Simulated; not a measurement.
# Cl4PdK2, PBE with spin-orbit coupling: a self-consistent calculation at fixed positions

Program: an electronic-structure code (development build), plane waves with its own PAW datasets. The cell is a known structure type with other elements put in, at an estimated volume. It was generated, and needn't be a real material.

## Input

Lengths are in Å, energies in eV and positions fractional. Keys for the starting density, mixing and convergence are left out.

```yaml
crystal:
  lattice:
    - [6.970247, 0.0, 0.0]
    - [0.0, 6.970247, 0.0]
    - [0.0, 0.0, 4.115264]
  atoms:
    - { symbol: Cl, position: [0.2323, 0.2323, 0.0] }
    - { symbol: Cl, position: [0.7677, 0.2323, 0.0] }
    - { symbol: Cl, position: [0.7677, 0.7677, 0.0] }
    - { symbol: Cl, position: [0.2323, 0.7677, 0.0] }
    - { symbol: Pd, position: [0.0, 0.0, 0.0], spin: 1, spin_axis: [0.0, 0.0, 1.0] }
    - { symbol: K, position: [0.0, 0.5, 0.5] }
    - { symbol: K, position: [0.5, 0.0, 0.5] }
kpoints:
  mp_grid: { grid: [3, 3, 5], shift: [0.0, 0.0, 0.0] }
magnetization:
  noncollinear: true
  spin_orbit: true
scf:
  occupations: { method: fermi_dirac }
hamiltonian:
  pseudopotentials: { kind: paw_fr }
  xc: pbe
basis:
  ecutwfc: 420
```

## Result

- Free energy: -14378.2576 eV per cell, -2054.0368 eV per atom (its zero depends on the PAW datasets)
- Energy extrapolated to zero smearing: -14378.2574 eV per cell
- Valence electrons: 64
- k-points at the start of the run: 9
- Spin: spinor wavefunctions, with every site's spin moment under 0.01 μB

Electrons near each atom are the smooth valence density's integral over a sphere (radii in Å: Cl 1.28, Pd 1.40, K 1.40). The spheres may overlap, only waves up to 11 Å⁻¹ are summed, and the values aren't ionic charges.

| Atom | Electrons |
|---|---|
| Cl 1 | 6.27 |
| Cl 2 | 6.27 |
| Cl 3 | 6.27 |
| Cl 4 | 6.27 |
| Pd 5 | 17.47 |
| K 6 | 7.82 |
| K 7 | 7.82 |

Long-wave Fourier components of the smooth valence density, as its integral over the cell times exp(-iG·r), in electrons:

| h k l | d, Å | Re | Im |
|---|---|---|---|
| 0 1 0 | 6.970 | 19.2 | 0.00 |
| 1 0 0 | 6.970 | 19.2 | 0.00 |
| 1 1 0 | 4.929 | 1.44 | 0.00 |
| 1 -1 0 | 4.929 | 1.44 | 0.00 |
| 0 0 1 | 4.115 | 20.9 | 0.00 |
| 0 1 1 | 3.544 | 14.8 | 0.00 |
| 0 1 -1 | 3.544 | 14.8 | 0.00 |
| 1 0 1 | 3.544 | 14.8 | 0.00 |
| 1 0 -1 | 3.544 | 14.8 | 0.00 |
| 0 2 0 | 3.485 | 7.70 | 0.00 |
| 2 0 0 | 3.485 | 7.70 | 0.00 |
| 1 1 1 | 3.159 | 22.7 | 0.00 |
| 1 1 -1 | 3.159 | 22.7 | 0.00 |
| 1 -1 1 | 3.159 | 22.7 | 0.00 |

This state isn't known to be the ground state.
